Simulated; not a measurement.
# Au2Sr2Sb2, PBE: a self-consistent calculation at fixed positions

Program: an electronic-structure code (development build), plane waves with its own PAW datasets. The cell is strained, with displaced atoms. It was generated, and needn't be a real material.

## Input

Lengths are in Å, energies in eV and positions fractional. Keys for the starting density, mixing and convergence are left out.

```yaml
crystal:
  lattice:
    - [2.341273, 4.26024, 0.036103]
    - [-2.329099, 4.253211, 0.002321]
    - [0.062879, 0.041291, 9.1824]
  atoms:
    - { symbol: Au, position: [0.009444, 0.004039, 0.004707] }
    - { symbol: Au, position: [0.984691, 0.001667, 0.508685] }
    - { symbol: Sr, position: [0.341389, 0.343022, 0.24194] }
    - { symbol: Sr, position: [0.679998, 0.669565, 0.756978] }
    - { symbol: Sb, position: [0.329296, 0.322148, 0.74383] }
    - { symbol: Sb, position: [0.621208, 0.699727, 0.246666] }
kpoints:
  mp_grid: { grid: [5, 5, 2], shift: [0.0, 0.5, 0.5] }
magnetization:
  spin_polarized: false
scf:
  occupations: { method: fermi_dirac }
  lower_state_search: "off"
hamiltonian:
  pseudopotentials: { kind: paw }
  xc: pbe
basis:
  ecutwfc: 420
```

## Result

- Free energy: -46354.0851 eV per cell, -7725.6808 eV per atom (its zero depends on the PAW datasets)
- Energy extrapolated to zero smearing: -46354.0429 eV per cell
- Valence electrons: 88
- k-points at the start of the run: 25
- Spin: not polarised

Electrons near each atom are the smooth valence density's integral over a sphere (radii in Å: Au 1.40, Sr 1.40, Sb 1.40). The spheres may overlap, only waves up to 11 Å⁻¹ are summed, and the values aren't ionic charges.

| Atom | Electrons |
|---|---|
| Au 1 | 17.65 |
| Au 2 | 17.62 |
| Sr 3 | 8.29 |
| Sr 4 | 8.29 |
| Sb 5 | 13.24 |
| Sb 6 | 13.24 |

Long-wave Fourier components of the smooth valence density, as the integral over the cell of the density times exp(-iG·r), in electrons:

| h k l | d, Å | Re | Im |
|---|---|---|---|
| 0 0 1 | 9.181 | 0.61 | 0.44 |
| 0 0 2 | 4.591 | -6.49 | -4.08 |
| 1 1 0 | 4.257 | 11.9 | -0.28 |
| 1 0 0 | 4.099 | 9.75 | -1.12 |
| 0 1 0 | 4.090 | 14.5 | 0.30 |
| 1 1 1 | 3.875 | -8.26 | -5.23 |
| 1 1 -1 | 3.849 | 8.03 | -0.51 |
| 1 0 1 | 3.767 | 6.08 | 1.96 |
| 0 1 -1 | 3.747 | -9.63 | 0.93 |
| 0 1 1 | 3.725 | 9.28 | -0.26 |
| 1 0 -1 | 3.720 | -6.42 | -5.27 |
| 1 1 2 | 3.135 | 39.4 | -1.17 |
| 1 1 -2 | 3.107 | 36.9 | 1.81 |
| 1 0 2 | 3.083 | 38.3 | 0.47 |

This state isn't known to be the ground state.
